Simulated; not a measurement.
# Y4Sn2S10, r2SCAN: a self-consistent calculation at fixed positions

Program: an electronic-structure code (development build), plane waves with its own PAW datasets. The cell is a known structure type with other elements put in, at an estimated volume. It was generated, and needn't be a real material.

## Input

Lengths are in Å, energies in eV and positions fractional. Keys for the starting density, mixing and convergence are left out.

```yaml
crystal:
  lattice:
    - [7.6771, 0.0, 0.0]
    - [0.0, 11.208388, 0.0]
    - [0.0, 0.0, 3.794074]
  atoms:
    - { symbol: "Y", position: [0.46231, 0.17255, 0.5] }
    - { symbol: "Y", position: [0.53769, 0.82745, 0.5] }
    - { symbol: "Y", position: [0.96231, 0.32745, 0.5] }
    - { symbol: "Y", position: [0.03769, 0.67255, 0.5] }
    - { symbol: Sn, position: [0.0, 0.0, 0.0] }
    - { symbol: Sn, position: [0.5, 0.5, 0.0] }
    - { symbol: S, position: [0.827, 0.09066, 0.5] }
    - { symbol: S, position: [0.173, 0.90934, 0.5] }
    - { symbol: S, position: [0.327, 0.40934, 0.5] }
    - { symbol: S, position: [0.673, 0.59066, 0.5] }
    - { symbol: S, position: [0.1701, 0.19536, 0.0] }
    - { symbol: S, position: [0.8299, 0.80464, 0.0] }
    - { symbol: S, position: [0.6701, 0.30464, 0.0] }
    - { symbol: S, position: [0.3299, 0.69536, 0.0] }
    - { symbol: S, position: [0.5, 0.0, 0.0] }
    - { symbol: S, position: [0.0, 0.5, 0.0] }
kpoints:
  mp_grid: { grid: [3, 2, 5], shift: [0.0, 0.5, 0.0] }
magnetization:
  spin_polarized: false
scf:
  occupations: { method: fermi_dirac }
  lower_state_search: "off"
hamiltonian:
  pseudopotentials: { kind: paw }
  xc: r2scan
basis:
  ecutwfc: 500
```

## Result

- Free energy: -36600.9708 eV per cell, -2287.5607 eV per atom (its zero depends on the PAW datasets)
- Energy extrapolated to zero smearing: -36600.9677 eV per cell
- Valence electrons: 132
- k-points at the start of the run: 6
- Spin: not polarised

Electrons near each atom are the smooth valence density's integral over a sphere (radii in Å: Y 1.40, Sn 1.40, S 1.32). The spheres may overlap, only waves up to 11 Å⁻¹ are summed, and the values aren't ionic charges.

| Atom | Electrons |
|---|---|
| Y 1 | 8.76 |
| Y 2 | 8.76 |
| Y 3 | 8.76 |
| Y 4 | 8.76 |
| Sn 5 | 12.27 |
| Sn 6 | 12.27 |
| S 7 | 5.44 |
| S 8 | 5.44 |
| S 9 | 5.44 |
| S 10 | 5.44 |
| S 11 | 5.42 |
| S 12 | 5.42 |
| S 13 | 5.42 |
| S 14 | 5.42 |
| S 15 | 5.50 |
| S 16 | 5.50 |

Long-wave Fourier components of the smooth valence density, as its integral over the cell times exp(-iG·r), in electrons:

| h k l | d, Å | Re | Im |
|---|---|---|---|
| 1 1 0 | 6.334 | 8.81 | 0.00 |
| 1 -1 0 | 6.334 | 8.81 | 0.00 |
| 0 2 0 | 5.604 | 7.05 | 0.00 |
| 1 2 0 | 4.527 | -1.53 | 0.00 |
| 1 -2 0 | 4.527 | 1.53 | 0.00 |
| 2 0 0 | 3.839 | 34.0 | 0.00 |
| 0 0 1 | 3.794 | 0.49 | 0.00 |
| 2 1 0 | 3.631 | 5.14 | 0.00 |
| 2 -1 0 | 3.631 | -5.14 | 0.00 |
| 1 3 0 | 3.359 | 27.6 | 0.00 |
| 1 -3 0 | 3.359 | 27.6 | 0.00 |
| 1 1 1 | 3.255 | 18.5 | 0.00 |
| 1 1 -1 | 3.255 | 18.5 | 0.00 |
| 1 -1 1 | 3.255 | 18.5 | 0.00 |

This state isn't known to be the ground state.
